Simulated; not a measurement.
# F2Yb2Se, PBE: a self-consistent calculation at fixed positions

Program: an electronic-structure code (development build), plane waves with its own PAW datasets. The cell is a known structure type with other elements put in, then strained and with its atoms displaced. It was generated, and needn't be a real material.

## Input

Lengths are in Å, energies in eV and positions fractional. Keys for the starting density, mixing and convergence are left out.

```yaml
crystal:
  lattice:
    - [3.786038, 0.009709, 0.013041]
    - [-1.884611, 3.21924, -0.034177]
    - [0.023178, -0.056755, 6.701812]
  atoms:
    - { symbol: F, position: [0.335308, 0.653944, 0.620562] }
    - { symbol: F, position: [0.656, 0.325471, 0.378649] }
    - { symbol: Yb, position: [0.332984, 0.666646, 0.285301] }
    - { symbol: Yb, position: [0.677708, 0.341462, 0.717975] }
    - { symbol: Se, position: [0.994063, 0.986465, 0.005425] }
kpoints:
  mp_grid: { grid: [6, 6, 3], shift: [0.5, 0.0, 0.0] }
magnetization:
  spin_polarized: false
scf:
  occupations: { method: fermi_dirac }
  lower_state_search: "off"
hamiltonian:
  pseudopotentials: { kind: paw }
  xc: pbe
basis:
  ecutwfc: 420
```

## Result

- Free energy: -34684.0650 eV per cell, -6936.8130 eV per atom (its zero depends on the PAW datasets)
- Energy extrapolated to zero smearing: -34684.0353 eV per cell
- Valence electrons: 78
- k-points at the start of the run: 54
- Spin: not polarised

Electrons near each atom are the smooth valence density's integral over a sphere (radii in Å: F 0.96, Yb 1.40, Se 1.40). The spheres may overlap, only waves up to 11 Å⁻¹ are summed, and the values aren't ionic charges.

| Atom | Electrons |
|---|---|
| F 1 | 6.79 |
| F 2 | 6.80 |
| Yb 3 | 22.29 |
| Yb 4 | 22.26 |
| Se 5 | 15.29 |

Long-wave Fourier components of the smooth valence density, as its integral over the cell times exp(-iG·r), in electrons:

| h k l | d, Å | Re | Im |
|---|---|---|---|
| 0 0 1 | 6.701 | -3.96 | -0.44 |
| 0 0 2 | 3.350 | -19.7 | -0.14 |
| 1 0 0 | 3.272 | -10.8 | 0.81 |
| 1 -1 0 | 3.257 | -11.2 | -0.22 |
| 0 1 0 | 3.224 | -12.3 | 1.06 |
| 1 -1 1 | 2.946 | 38.8 | -1.35 |
| 1 0 -1 | 2.943 | 40.2 | -0.02 |
| 1 0 1 | 2.937 | -3.68 | 1.45 |
| 0 1 -1 | 2.925 | -2.52 | 2.29 |
| 1 -1 -1 | 2.913 | -3.01 | -0.60 |
| 0 1 1 | 2.886 | 38.8 | -0.70 |
| 1 -1 2 | 2.353 | 20.1 | -1.39 |
| 1 0 -2 | 2.344 | 18.3 | 1.09 |
| 0 1 -2 | 2.343 | 23.7 | 0.78 |

This state isn't known to be the ground state.
